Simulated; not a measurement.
# S6, PBE: a self-consistent calculation at fixed positions

Program: an electronic-structure code (development build), plane waves with its own PAW datasets. The cell is a known structure type with other elements put in, then strained and with its atoms displaced. It was generated, and needn't be a real material.

## Input

Lengths are in Å, energies in eV and positions fractional. Keys for the starting density, mixing and convergence are left out.

```yaml
crystal:
  lattice:
    - [5.217514, 2.916791, 1.36088]
    - [-5.382607, 3.194037, 1.380219]
    - [0.157555, -6.149078, 1.455548]
  atoms:
    - { symbol: S, position: [0.280976, 0.176152, 0.920083] }
    - { symbol: S, position: [0.90191, 0.24064, 0.148688] }
    - { symbol: S, position: [0.192336, 0.940323, 0.309281] }
    - { symbol: S, position: [0.733799, 0.839902, 0.103301] }
    - { symbol: S, position: [0.033311, 0.717765, 0.815394] }
    - { symbol: S, position: [0.817512, 0.073566, 0.69357] }
kpoints:
  mp_grid: { grid: [5, 5, 5], shift: [0.5, 0.0, 0.0] }
magnetization:
  spin_polarized: false
scf:
  occupations: { method: fermi_dirac }
  lower_state_search: "off"
hamiltonian:
  pseudopotentials: { kind: paw }
  xc: pbe
basis:
  ecutwfc: 420
```

## Result

- Free energy: -5410.7632 eV per cell, -901.7939 eV per atom (its zero depends on the PAW datasets)
- Energy extrapolated to zero smearing: -5410.7627 eV per cell
- Valence electrons: 36
- k-points at the start of the run: 63
- Spin: not polarised

Electrons near each atom are the smooth valence density's integral over a sphere (radii in Å: S 1.32). The spheres may overlap, only waves up to 11 Å⁻¹ are summed, and the values aren't ionic charges.

| Atom | Electrons |
|---|---|
| S 1 | 5.19 |
| S 2 | 5.23 |
| S 3 | 5.19 |
| S 4 | 5.27 |
| S 5 | 5.17 |
| S 6 | 5.17 |

Long-wave Fourier components of the smooth valence density, as its integral over the cell times exp(-iG·r), in electrons:

| h k l | d, Å | Re | Im |
|---|---|---|---|
| 0 1 -1 | 5.429 | 0.64 | 0.33 |
| 1 -1 0 | 5.295 | 2.70 | -0.26 |
| 1 0 -1 | 5.189 | 1.62 | -0.21 |
| 0 0 1 | 3.844 | 6.76 | 0.01 |
| 0 1 0 | 3.823 | 9.14 | -0.49 |
| 1 0 0 | 3.783 | 7.74 | 1.18 |
| 1 -1 1 | 3.138 | 3.00 | 0.10 |
| 1 -2 1 | 3.130 | -5.37 | -0.49 |
| 1 -1 -1 | 3.085 | 1.16 | 0.44 |
| 1 1 -1 | 3.071 | 1.72 | 1.12 |
| 1 1 -2 | 3.065 | -5.48 | 0.48 |
| 2 -1 -1 | 2.992 | -5.94 | -0.96 |
| 0 1 -2 | 2.724 | -0.39 | -0.52 |
| 0 2 -2 | 2.715 | -2.67 | -0.12 |

This state isn't known to be the ground state.
